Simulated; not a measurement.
# SrZrO3, PBE: a self-consistent calculation at fixed positions

Program: an electronic-structure code (development build), plane waves with its own PAW datasets. The cell is strained, with displaced atoms. It was generated, and needn't be a real material.

## Input

Lengths are in Å, energies in eV and positions fractional. Keys for the starting density, mixing and convergence are left out.

```yaml
crystal:
  lattice:
    - [4.087807, 0.002731, 0.001596]
    - [0.002731, 4.075338, 0.005613]
    - [0.001596, 0.005613, 4.0877]
  atoms:
    - { symbol: Sr, position: [0.017072, 0.955169, 0.011093] }
    - { symbol: Zr, position: [0.489231, 0.507725, 0.508725] }
    - { symbol: O, position: [0.477429, 0.49118, 0.046881] }
    - { symbol: O, position: [0.009608, 0.503629, 0.507756] }
    - { symbol: O, position: [0.48625, 0.990359, 0.514314] }
kpoints:
  mp_grid: { grid: [5, 5, 5], shift: [0.0, 0.0, 0.5] }
magnetization:
  spin_polarized: false
scf:
  occupations: { method: fermi_dirac }
  lower_state_search: "off"
hamiltonian:
  pseudopotentials: { kind: paw }
  xc: pbe
basis:
  ecutwfc: 420
```

## Result

- Free energy: -9438.5883 eV per cell, -1887.7177 eV per atom (its zero depends on the PAW datasets)
- Energy extrapolated to zero smearing: -9438.5883 eV per cell
- Valence electrons: 40
- k-points at the start of the run: 63
- Spin: not polarised

Electrons near each atom are the smooth valence density's integral over a sphere (radii in Å: Sr 1.40, Zr 1.40, O 0.95). The spheres may overlap, only waves up to 11 Å⁻¹ are summed, and the values aren't ionic charges.

| Atom | Electrons |
|---|---|
| Sr 1 | 8.01 |
| Zr 2 | 10.98 |
| O 3 | 5.80 |
| O 4 | 5.78 |
| O 5 | 5.78 |

Long-wave Fourier components of the smooth valence density, as the integral over the cell of the density times exp(-iG·r), in electrons:

| h k l | d, Å | Re | Im |
|---|---|---|---|
| 1 0 0 | 4.088 | -6.82 | -2.75 |
| 0 0 1 | 4.088 | -7.08 | -0.82 |
| 0 1 0 | 4.075 | -7.09 | 2.28 |
| 1 0 1 | 2.892 | 5.64 | 0.45 |
| 0 1 1 | 2.890 | 5.61 | 1.22 |
| 1 0 -1 | 2.889 | 5.93 | -0.54 |
| 1 1 0 | 2.888 | 5.53 | 1.47 |
| 1 -1 0 | 2.884 | 5.23 | -0.58 |
| 0 1 -1 | 2.882 | 5.66 | -0.55 |
| 1 1 1 | 2.361 | 10.1 | -0.15 |
| 1 -1 -1 | 2.358 | 9.79 | 0.11 |
| 1 1 -1 | 2.356 | 9.54 | 3.00 |
| 1 -1 1 | 2.355 | 9.74 | -3.06 |
| 2 0 0 | 2.044 | 15.0 | 0.97 |

This state isn't known to be the ground state.
